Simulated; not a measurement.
# S8PbMo6, PBE: a self-consistent calculation at fixed positions

Program: an electronic-structure code (development build), plane waves with its own PAW datasets. The cell is a slab in vacuum. It was generated, and needn't be a real material.

## Input

Lengths are in Å, energies in eV and positions fractional. Keys for the starting density, mixing and convergence are left out.

```yaml
crystal:
  lattice:
    - [6.625301, 0.0, 0.0]
    - [0.175111, -6.611356, 0.0]
    - [0.0, 0.0, 18.942463]
  atoms:
    - { symbol: S, position: [0.231265, 0.277504, 0.201937] }
    - { symbol: S, position: [0.748004, 0.760397, 0.02849] }
    - { symbol: S, position: [0.107922, 0.385354, 0.023469] }
    - { symbol: S, position: [0.375444, 0.753466, 0.154685] }
    - { symbol: S, position: [0.715782, 0.151164, 0.240197] }
    - { symbol: S, position: [0.846984, 0.624348, 0.200675] }
    - { symbol: S, position: [0.599319, 0.275804, 0.070715] }
    - { symbol: S, position: [0.215228, 0.903383, 0.324956] }
    - { symbol: Pb, position: [0.97392, 0.984467, 0.107231] }
    - { symbol: Mo, position: [0.376751, 0.258971, 0.317628] }
    - { symbol: Mo, position: [0.19953, 0.568884, 0.258866] }
    - { symbol: Mo, position: [0.527504, 0.424841, 0.199687] }
    - { symbol: Mo, position: [0.54748, 0.786896, 0.271094] }
    - { symbol: Mo, position: [0.742633, 0.451651, 0.318688] }
    - { symbol: Mo, position: [0.445544, 0.586728, 0.028272] }
kpoints:
  mp_grid: { grid: [3, 3, 1], shift: [0.0, 0.0, 0.0] }
magnetization:
  spin_polarized: false
scf:
  occupations: { method: fermi_dirac }
  lower_state_search: "off"
hamiltonian:
  pseudopotentials: { kind: paw }
  xc: pbe
basis:
  ecutwfc: 420
```

## Result

- Free energy: -48854.9492 eV per cell, -3256.9966 eV per atom (its zero depends on the PAW datasets)
- Energy extrapolated to zero smearing: -48854.7253 eV per cell
- Valence electrons: 146
- k-points at the start of the run: 5
- Spin: not polarised

Electrons near each atom are the smooth valence density's integral over a sphere (radii in Å: S 1.32, Pb 1.40, Mo 1.40). The spheres may overlap, only waves up to 11 Å⁻¹ are summed, and the values aren't ionic charges.

| Atom | Electrons |
|---|---|
| S 1 | 5.74 |
| S 2 | 5.26 |
| S 3 | 5.02 |
| S 4 | 5.35 |
| S 5 | 5.43 |
| S 6 | 5.36 |
| S 7 | 5.18 |
| S 8 | 5.28 |
| Pb 9 | 11.81 |
| Mo 10 | 12.58 |
| Mo 11 | 12.85 |
| Mo 12 | 13.14 |
| Mo 13 | 12.55 |
| Mo 14 | 12.51 |
| Mo 15 | 12.32 |

Long-wave Fourier components of the smooth valence density, as its integral over the cell times exp(-iG·r), in electrons:

| h k l | d, Å | Re | Im |
|---|---|---|---|
| 0 0 1 | 18.942 | 36.0 | -108 |
| 0 0 2 | 9.471 | -44.0 | -15.8 |
| 1 0 0 | 6.623 | -28.9 | -4.01 |
| 0 1 0 | 6.611 | -31.5 | 2.06 |
| 0 0 3 | 6.314 | 26.4 | 21.3 |
| 1 0 1 | 6.252 | -5.74 | 24.7 |
| 1 0 -1 | 6.252 | 1.93 | -21.1 |
| 0 1 1 | 6.242 | -7.49 | 29.9 |
| 0 1 -1 | 6.242 | -4.73 | -14.7 |
| 1 0 2 | 5.428 | 17.5 | -1.00 |
| 1 0 -2 | 5.428 | 11.3 | 9.16 |
| 0 1 2 | 5.421 | 17.5 | 0.38 |
| 0 1 -2 | 5.421 | 5.97 | 8.18 |
| 1 1 0 | 4.742 | 18.0 | 2.91 |

This state isn't known to be the ground state.
